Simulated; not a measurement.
# Mn4Ge4Y4, PBE: a self-consistent calculation at fixed positions

Program: an electronic-structure code (development build), plane waves with its own PAW datasets. The cell is strained, with displaced atoms. It was generated, and needn't be a real material.

## Input

Lengths are in Å, energies in eV and positions fractional. Keys for the starting density, mixing and convergence are left out.

```yaml
crystal:
  lattice:
    - [6.866124, 0.032798, -0.01396]
    - [0.019125, 4.178223, 0.010659]
    - [-0.016194, 0.021204, 8.128528]
  atoms:
    - { symbol: Mn, position: [0.1435, 0.254204, 0.052399] }
    - { symbol: Mn, position: [0.348655, 0.747596, 0.545545] }
    - { symbol: Mn, position: [0.648737, 0.247052, 0.453746] }
    - { symbol: Mn, position: [0.853986, 0.752702, 0.944564] }
    - { symbol: Ge, position: [0.272452, 0.251309, 0.371135] }
    - { symbol: Ge, position: [0.222354, 0.756291, 0.871974] }
    - { symbol: Ge, position: [0.773478, 0.26102, 0.129664] }
    - { symbol: Ge, position: [0.734169, 0.746711, 0.630399] }
    - { symbol: "Y", position: [0.021676, 0.25143, 0.68291] }
    - { symbol: "Y", position: [0.476285, 0.742592, 0.182788] }
    - { symbol: "Y", position: [0.523009, 0.260133, 0.816162] }
    - { symbol: "Y", position: [0.971735, 0.753308, 0.311694] }
kpoints:
  mp_grid: { grid: [3, 4, 3], shift: [0.0, 0.5, 0.0] }
magnetization:
  spin_polarized: false
scf:
  occupations: { method: fermi_dirac }
  lower_state_search: "off"
hamiltonian:
  pseudopotentials: { kind: paw }
  xc: pbe
basis:
  ecutwfc: 420
```

## Result

- Free energy: -48173.2474 eV per cell, -4014.4373 eV per atom (its zero depends on the PAW datasets)
- Energy extrapolated to zero smearing: -48172.8846 eV per cell
- Valence electrons: 160
- k-points at the start of the run: 18
- Spin: not polarised

Electrons near each atom are the smooth valence density's integral over a sphere (radii in Å: Mn 1.40, Ge 1.40, Y 1.40). The spheres may overlap, only waves up to 11 Å⁻¹ are summed, and the values aren't ionic charges.

| Atom | Electrons |
|---|---|
| Mn 1 | 14.39 |
| Mn 2 | 14.35 |
| Mn 3 | 14.37 |
| Mn 4 | 14.40 |
| Ge 5 | 13.11 |
| Ge 6 | 13.11 |
| Ge 7 | 13.12 |
| Ge 8 | 13.12 |
| Y 9 | 8.93 |
| Y 10 | 8.91 |
| Y 11 | 8.90 |
| Y 12 | 8.91 |

Long-wave Fourier components of the smooth valence density, as the integral over the cell of the density times exp(-iG·r), in electrons:

| h k l | d, Å | Re | Im |
|---|---|---|---|
| 0 0 1 | 8.128 | -0.09 | 0.08 |
| 1 0 0 | 6.866 | 1.75 | 0.46 |
| 1 0 -1 | 5.256 | 22.5 | -0.60 |
| 1 0 1 | 5.235 | 20.7 | 0.72 |
| 0 1 0 | 4.178 | -1.46 | 0.02 |
| 0 0 2 | 4.064 | 17.8 | 0.08 |
| 0 1 1 | 3.724 | -22.4 | 0.86 |
| 0 1 -1 | 3.708 | 21.5 | -0.20 |
| 1 1 0 | 3.584 | 0.86 | 0.12 |
| 1 -1 0 | 3.554 | 0.48 | -1.24 |
| 1 0 -2 | 3.504 | -18.3 | -0.46 |
| 1 0 2 | 3.491 | 17.1 | -1.34 |
| 2 0 0 | 3.433 | -29.4 | 0.66 |
| 1 1 1 | 3.282 | -5.39 | -0.83 |

This state isn't known to be the ground state. Spin polarisation was switched off, and a magnetic state may lie much lower.
